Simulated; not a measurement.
# Tl4As4, a composed functional: a self-consistent calculation at fixed positions

Program: an electronic-structure code (development build), plane waves with its own PAW datasets. The cell is a known structure type with other elements put in, at an estimated volume. It was generated, and needn't be a real material.

## Input

Lengths are in Å, energies in eV and positions fractional. Keys for the starting density, mixing and convergence are left out.

```yaml
crystal:
  lattice:
    - [6.360369, 0.0, 0.0]
    - [0.0, 4.051623, 0.0]
    - [0.0, 0.0, 6.790429]
  atoms:
    - { symbol: Tl, position: [0.05, 0.25, 0.21] }
    - { symbol: Tl, position: [0.45, 0.75, 0.71] }
    - { symbol: Tl, position: [0.55, 0.25, 0.29] }
    - { symbol: Tl, position: [0.95, 0.75, 0.79] }
    - { symbol: As, position: [0.21, 0.25, 0.58] }
    - { symbol: As, position: [0.29, 0.75, 0.08] }
    - { symbol: As, position: [0.71, 0.25, 0.92] }
    - { symbol: As, position: [0.79, 0.75, 0.42] }
kpoints:
  mp_grid: { grid: [2, 3, 2], shift: [0, 0, 0] }
magnetization:
  spin_polarized: false
scf:
  occupations: { method: gaussian, width: 0.0907 }
hamiltonian:
  pseudopotentials: { kind: paw }
  xc: { preset: r2scan0, exx: 0.392 }
basis:
  ecutwfc: 500
```

## Result

The hybrid ran on the mesh above. Its free energy and density were then corrected to a 3×5×3 mesh, by adding the change that an r2SCAN run showed between the two meshes.

- Free energy: -65266.9015 eV per cell, -8158.3627 eV per atom (its zero depends on the PAW datasets)
- Valence electrons: 112
- k-points at the start of the run: 8
- Spin: not polarised

Electrons near each atom are the smooth valence density's integral over a sphere (radii in Å: Tl 1.40, As 1.40). The spheres may overlap, only waves up to 11 Å⁻¹ are summed, and the values aren't ionic charges.

| Atom | Electrons |
|---|---|
| Tl 1 | 11.40 |
| Tl 2 | 11.40 |
| Tl 3 | 11.40 |
| Tl 4 | 11.40 |
| As 5 | 14.06 |
| As 6 | 14.06 |
| As 7 | 14.06 |
| As 8 | 14.06 |

Long-wave Fourier components of the smooth valence density, as its integral over the cell times exp(-iG·r), in electrons:

| h k l | d, Å | Re | Im |
|---|---|---|---|
| 1 0 1 | 4.642 | -1.65 | 0.00 |
| 1 0 -1 | 4.642 | -1.65 | 0.00 |
| 0 1 1 | 3.479 | -9.62 | 0.00 |
| 0 1 -1 | 3.479 | 9.62 | 0.00 |
| 0 0 2 | 3.395 | -4.06 | 0.00 |
| 2 0 0 | 3.180 | -12.8 | 0.00 |
| 1 1 1 | 3.053 | 32.4 | 0.00 |
| 1 1 -1 | 3.053 | 32.4 | 0.00 |
| 1 -1 1 | 3.053 | -32.4 | 0.00 |
| 1 -1 -1 | 3.053 | -32.4 | 0.00 |
| 1 0 2 | 2.995 | -36.9 | 0.00 |
| 1 0 -2 | 2.995 | 36.9 | 0.00 |
| 2 0 1 | 2.880 | -6.01 | 0.00 |
| 2 0 -1 | 2.880 | 6.01 | 0.00 |

This state isn't known to be the ground state.
